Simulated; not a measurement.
# Sc2P2O8, a composed functional: a self-consistent calculation at fixed positions

Program: an electronic-structure code (development build), plane waves with its own PAW datasets. The cell matches entry 1530428 of the Crystallography Open Database, at 0.999 times its volume per atom.

## Input

Lengths are in Å, energies in eV and positions fractional. Keys for the starting density, mixing and convergence are left out.

```yaml
crystal:
  lattice:
    - [-3.28582701, 3.28582701, 2.89446672]
    - [3.28582701, -3.28582701, 2.89446672]
    - [3.28582701, 3.28582701, -2.89446672]
  atoms:
    - { symbol: Sc, position: [0.875, 0.125, 0.75] }
    - { symbol: Sc, position: [0.125, 0.875, 0.25] }
    - { symbol: P, position: [0.625, 0.375, 0.25] }
    - { symbol: P, position: [0.375, 0.625, 0.75] }
    - { symbol: O, position: [0.6376, 0.2071, 0.4305] }
    - { symbol: O, position: [0.2071, 0.2766, 0.5695] }
    - { symbol: O, position: [0.2766, 0.2071, 0.0695] }
    - { symbol: O, position: [0.2071, 0.6376, 0.9305] }
    - { symbol: O, position: [0.3624, 0.7929, 0.5695] }
    - { symbol: O, position: [0.7929, 0.3624, 0.0695] }
    - { symbol: O, position: [0.7234, 0.7929, 0.9305] }
    - { symbol: O, position: [0.7929, 0.7234, 0.4305] }
kpoints:
  mp_grid: { grid: [4, 4, 4], shift: [0.0, 0.0, 0.0] }
magnetization:
  spin_polarized: false
scf:
  occupations: { method: fermi_dirac }
  lower_state_search: "off"
hamiltonian:
  pseudopotentials: { kind: paw }
  xc: { exchange: { rpw86: 0.16, pbe: 0.84 }, correlation: pbe }
basis:
  ecutwfc: 420
```

## Result

- Free energy: -10354.9827 eV per cell, -862.9152 eV per atom (its zero depends on the PAW datasets)
- Energy extrapolated to zero smearing: -10354.9827 eV per cell
- Valence electrons: 80
- k-points at the start of the run: 13
- Spin: not polarised

Electrons near each atom are the smooth valence density's integral over a sphere (radii in Å: Sc 1.40, P 1.39, O 0.95). The spheres may overlap, only waves up to 11 Å⁻¹ are summed, and the values aren't ionic charges.

| Atom | Electrons |
|---|---|
| Sc 1 | 9.78 |
| Sc 2 | 9.78 |
| P 3 | 9.93 |
| P 4 | 9.93 |
| O 5 | 5.95 |
| O 6 | 5.95 |
| O 7 | 5.95 |
| O 8 | 5.95 |
| O 9 | 5.95 |
| O 10 | 5.95 |
| O 11 | 5.95 |
| O 12 | 5.95 |

Long-wave Fourier components of the smooth valence density, as its integral over the cell times exp(-iG·r), in electrons:

| h k l | d, Å | Re | Im |
|---|---|---|---|
| 0 1 0 | 4.344 | 4.38 | 0.00 |
| 0 1 -1 | 4.344 | -4.38 | 0.00 |
| 1 0 0 | 4.344 | 4.38 | 0.00 |
| 1 0 -1 | 4.344 | 4.38 | 0.00 |
| 1 -1 1 | 3.286 | -23.8 | 0.00 |
| 1 -1 -1 | 3.286 | 23.8 | 0.00 |
| 0 1 1 | 2.621 | -3.18 | 0.00 |
| 0 1 -2 | 2.621 | 3.18 | 0.00 |
| 1 0 1 | 2.621 | 3.18 | 0.00 |
| 1 0 -2 | 2.621 | 3.18 | 0.00 |
| 1 -2 0 | 2.621 | 3.18 | 0.00 |
| 1 -2 1 | 2.621 | 3.18 | 0.00 |
| 2 -1 0 | 2.621 | 3.18 | 0.00 |
| 2 -1 -1 | 2.621 | -3.18 | 0.00 |

This state isn't known to be the ground state.
